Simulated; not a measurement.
# Ga2In, PBE with spin-orbit coupling: a self-consistent calculation at fixed positions

Program: an electronic-structure code (development build), plane waves with its own PAW datasets. The cell is a known structure type with other elements put in, at an estimated volume. It was generated, and needn't be a real material.

## Input

Lengths are in Å, energies in eV and positions fractional. Keys for the starting density, mixing and convergence are left out.

```yaml
crystal:
  lattice:
    - [1.95537, 3.386795, 0.0]
    - [-1.95537, 3.386795, 0.0]
    - [0.0, 0.0, 4.325749]
  atoms:
    - { symbol: Ga, position: [0.3333, 0.3334, 0.5] }
    - { symbol: Ga, position: [0.6666, 0.6667, 0.5] }
    - { symbol: In, position: [0.0, 0.0, 0.0] }
kpoints:
  mp_grid: { grid: [5, 5, 4], shift: [0.0, 0.0, 0.0] }
magnetization:
  noncollinear: true
  spin_orbit: true
scf:
  occupations: { method: fermi_dirac }
hamiltonian:
  pseudopotentials: { kind: paw_fr }
  xc: pbe
basis:
  ecutwfc: 420
```

## Result

- Free energy: -13164.9733 eV per cell, -4388.3244 eV per atom (its zero depends on the PAW datasets)
- Energy extrapolated to zero smearing: -13164.9652 eV per cell
- Valence electrons: 39
- k-points at the start of the run: 27
- Spin: spinor wavefunctions, with every site's spin moment under 0.01 μB

Electrons near each atom are the smooth valence density's integral over a sphere (radii in Å: Ga 1.40, In 1.40). The spheres may overlap, only waves up to 11 Å⁻¹ are summed, and the values aren't ionic charges.

| Atom | Electrons |
|---|---|
| Ga 1 | 12.48 |
| Ga 2 | 12.48 |
| In 3 | 11.43 |

Long-wave Fourier components of the smooth valence density, as its integral over the cell times exp(-iG·r), in electrons:

| h k l | d, Å | Re | Im |
|---|---|---|---|
| 0 0 1 | 4.326 | -11.7 | 0.00 |
| 0 1 0 | 3.387 | -1.36 | 0.00 |
| 1 0 0 | 3.387 | -1.36 | 0.00 |
| 1 1 0 | 3.387 | -1.36 | 0.00 |
| 0 1 1 | 2.667 | 15.2 | 0.00 |
| 0 1 -1 | 2.667 | 15.2 | 0.00 |
| 1 0 1 | 2.667 | 15.2 | 0.00 |
| 1 0 -1 | 2.667 | 15.2 | 0.00 |
| 1 1 1 | 2.667 | 15.2 | 0.00 |
| 1 1 -1 | 2.667 | 15.2 | 0.00 |
| 0 0 2 | 2.163 | 20.1 | 0.00 |
| 1 -1 0 | 1.955 | 18.0 | 0.01 |
| 1 2 0 | 1.955 | 18.0 | 0.00 |
| 2 1 0 | 1.955 | 18.0 | 0.00 |

This state isn't known to be the ground state.
